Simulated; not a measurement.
# Bi2K6, PBE: a self-consistent calculation at fixed positions

Program: an electronic-structure code (development build), plane waves with its own PAW datasets. The cell is strained, with displaced atoms. It was generated, and needn't be a real material.

## Input

Lengths are in Å, energies in eV and positions fractional. Keys for the starting density, mixing and convergence are left out.

```yaml
crystal:
  lattice:
    - [2.925192, 5.120074, -0.016806]
    - [-3.13123, 5.23903, 0.005867]
    - [-0.040124, -0.011176, 10.62045]
  atoms:
    - { symbol: Bi, position: [0.319253, 0.373985, 0.235446] }
    - { symbol: Bi, position: [0.669851, 0.680154, 0.736438] }
    - { symbol: K, position: [0.985108, 0.03685, 0.266717] }
    - { symbol: K, position: [0.017669, 0.978212, 0.753247] }
    - { symbol: K, position: [0.333168, 0.339921, 0.586721] }
    - { symbol: K, position: [0.657898, 0.678262, 0.084857] }
    - { symbol: K, position: [0.339601, 0.292257, 0.930107] }
    - { symbol: K, position: [0.655484, 0.682462, 0.422126] }
kpoints:
  mp_grid: { grid: [4, 4, 2], shift: [0.5, 0.5, 0.5] }
magnetization:
  spin_polarized: false
scf:
  occupations: { method: fermi_dirac }
  lower_state_search: "off"
hamiltonian:
  pseudopotentials: { kind: paw }
  xc: pbe
basis:
  ecutwfc: 420
```

## Result

- Free energy: -34022.5390 eV per cell, -4252.8174 eV per atom (its zero depends on the PAW datasets)
- Energy extrapolated to zero smearing: -34022.5358 eV per cell
- Valence electrons: 84
- k-points at the start of the run: 16
- Spin: not polarised

Electrons near each atom are the smooth valence density's integral over a sphere (radii in Å: Bi 1.40, K 1.40). The spheres may overlap, only waves up to 11 Å⁻¹ are summed, and the values aren't ionic charges.

| Atom | Electrons |
|---|---|
| Bi 1 | 12.92 |
| Bi 2 | 12.92 |
| K 3 | 7.86 |
| K 4 | 7.86 |
| K 5 | 7.84 |
| K 6 | 7.84 |
| K 7 | 7.85 |
| K 8 | 7.85 |

Long-wave Fourier components of the smooth valence density, as the integral over the cell of the density times exp(-iG·r), in electrons:

| h k l | d, Å | Re | Im |
|---|---|---|---|
| 0 0 1 | 10.620 | -0.38 | -0.23 |
| 0 1 0 | 5.318 | -11.7 | 1.75 |
| 0 0 2 | 5.310 | -23.1 | -3.72 |
| 1 1 0 | 5.176 | -12.8 | 0.19 |
| 1 0 0 | 5.138 | -12.0 | -0.82 |
| 0 1 1 | 4.765 | -8.86 | 0.87 |
| 0 1 -1 | 4.745 | 9.90 | -6.18 |
| 1 1 -1 | 4.657 | -9.67 | 4.09 |
| 1 1 1 | 4.649 | 6.35 | -1.42 |
| 1 0 -1 | 4.639 | 7.27 | -1.79 |
| 1 0 1 | 4.611 | -8.74 | -2.39 |
| 0 1 2 | 3.768 | -5.30 | 3.57 |
| 0 1 -2 | 3.747 | -6.57 | -6.95 |
| 1 1 -2 | 3.711 | -11.3 | -3.07 |

This state isn't known to be the ground state.
